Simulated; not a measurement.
# Co8Ta4Ga4, a composed functional: a self-consistent calculation at fixed positions

Program: an electronic-structure code (development build), plane waves with its own PAW datasets. The cell is a slab in vacuum. It was generated, and needn't be a real material.

## Input

Lengths are in Å, energies in eV and positions fractional. Keys for the starting density, mixing and convergence are left out.

```yaml
crystal:
  lattice:
    - [4.128161, 0.0, 0.0]
    - [1.977156, -3.540595, 0.0]
    - [0.0, 0.0, 24.675138]
  atoms:
    - { symbol: Co, position: [0.334853, 0.413236, 0.049078] }
    - { symbol: Co, position: [0.670639, 0.761079, 0.193012] }
    - { symbol: Co, position: [0.959061, 0.112139, 0.327623] }
    - { symbol: Co, position: [0.271961, 0.503291, 0.46323] }
    - { symbol: Co, position: [0.028846, 0.079914, 0.120151] }
    - { symbol: Co, position: [0.317297, 0.459271, 0.255859] }
    - { symbol: Co, position: [0.609417, 0.811683, 0.395606] }
    - { symbol: Co, position: [0.928862, 0.186071, 0.538693] }
    - { symbol: Ta, position: [0.675233, 0.751268, 0.086278] }
    - { symbol: Ta, position: [0.996998, 0.102443, 0.228341] }
    - { symbol: Ta, position: [0.277941, 0.478716, 0.360839] }
    - { symbol: Ta, position: [0.574768, 0.838461, 0.502178] }
    - { symbol: Ga, position: [0.035423, 0.051231, 0.01253] }
    - { symbol: Ga, position: [0.328701, 0.417397, 0.152609] }
    - { symbol: Ga, position: [0.62842, 0.812833, 0.293496] }
    - { symbol: Ga, position: [0.933153, 0.135727, 0.434247] }
kpoints:
  mp_grid: { grid: [5, 5, 1], shift: [0.5, 0.0, 0.0] }
magnetization:
  spin_polarized: false
scf:
  occupations: { method: fermi_dirac, width: 0.0237 }
  lower_state_search: "off"
hamiltonian:
  pseudopotentials: { kind: paw }
  xc: { exchange: rpbe, correlation: none }
basis:
  ecutwfc: 420
```

## Result

- Free energy: -95055.6274 eV per cell, -5940.9767 eV per atom (its zero depends on the PAW datasets)
- Energy extrapolated to zero smearing: -95055.6141 eV per cell
- Valence electrons: 240
- k-points at the start of the run: 13
- Spin: not polarised

Electrons near each atom are the smooth valence density's integral over a sphere (radii in Å: Co 1.39, Ta 1.40, Ga 1.40). The spheres may overlap, only waves up to 11 Å⁻¹ are summed, and the values aren't ionic charges.

| Atom | Electrons |
|---|---|
| Co 1 | 16.97 |
| Co 2 | 17.18 |
| Co 3 | 17.32 |
| Co 4 | 17.13 |
| Co 5 | 17.16 |
| Co 6 | 17.32 |
| Co 7 | 17.19 |
| Co 8 | 16.59 |
| Ta 9 | 11.39 |
| Ta 10 | 11.57 |
| Ta 11 | 11.54 |
| Ta 12 | 11.29 |
| Ga 13 | 12.00 |
| Ga 14 | 12.60 |
| Ga 15 | 12.71 |
| Ga 16 | 12.59 |

Long-wave Fourier components of the smooth valence density, as the integral over the cell of the density times exp(-iG·r), in electrons:

| h k l | d, Å | Re | Im |
|---|---|---|---|
| 0 0 1 | 24.675 | -23.8 | -133 |
| 0 0 2 | 12.338 | 20.0 | -6.86 |
| 0 0 3 | 8.225 | -17.0 | -29.9 |
| 0 0 4 | 6.169 | 16.5 | -13.2 |
| 0 0 5 | 4.935 | -9.64 | -10.9 |
| 0 0 6 | 4.112 | 4.84 | -12.1 |
| 1 0 0 | 3.604 | 10.5 | -7.11 |
| 1 0 1 | 3.566 | -4.17 | -10.9 |
| 1 0 -1 | 3.566 | 3.09 | -18.5 |
| 0 1 0 | 3.541 | 8.87 | -9.53 |
| 1 1 0 | 3.528 | 13.8 | -2.16 |
| 0 0 7 | 3.525 | 3.80 | -1.14 |
| 0 1 1 | 3.505 | 2.38 | -2.65 |
| 0 1 -1 | 3.505 | -8.87 | -1.52 |

This state isn't known to be the ground state. Spin polarisation was switched off, and a magnetic state may lie much lower.
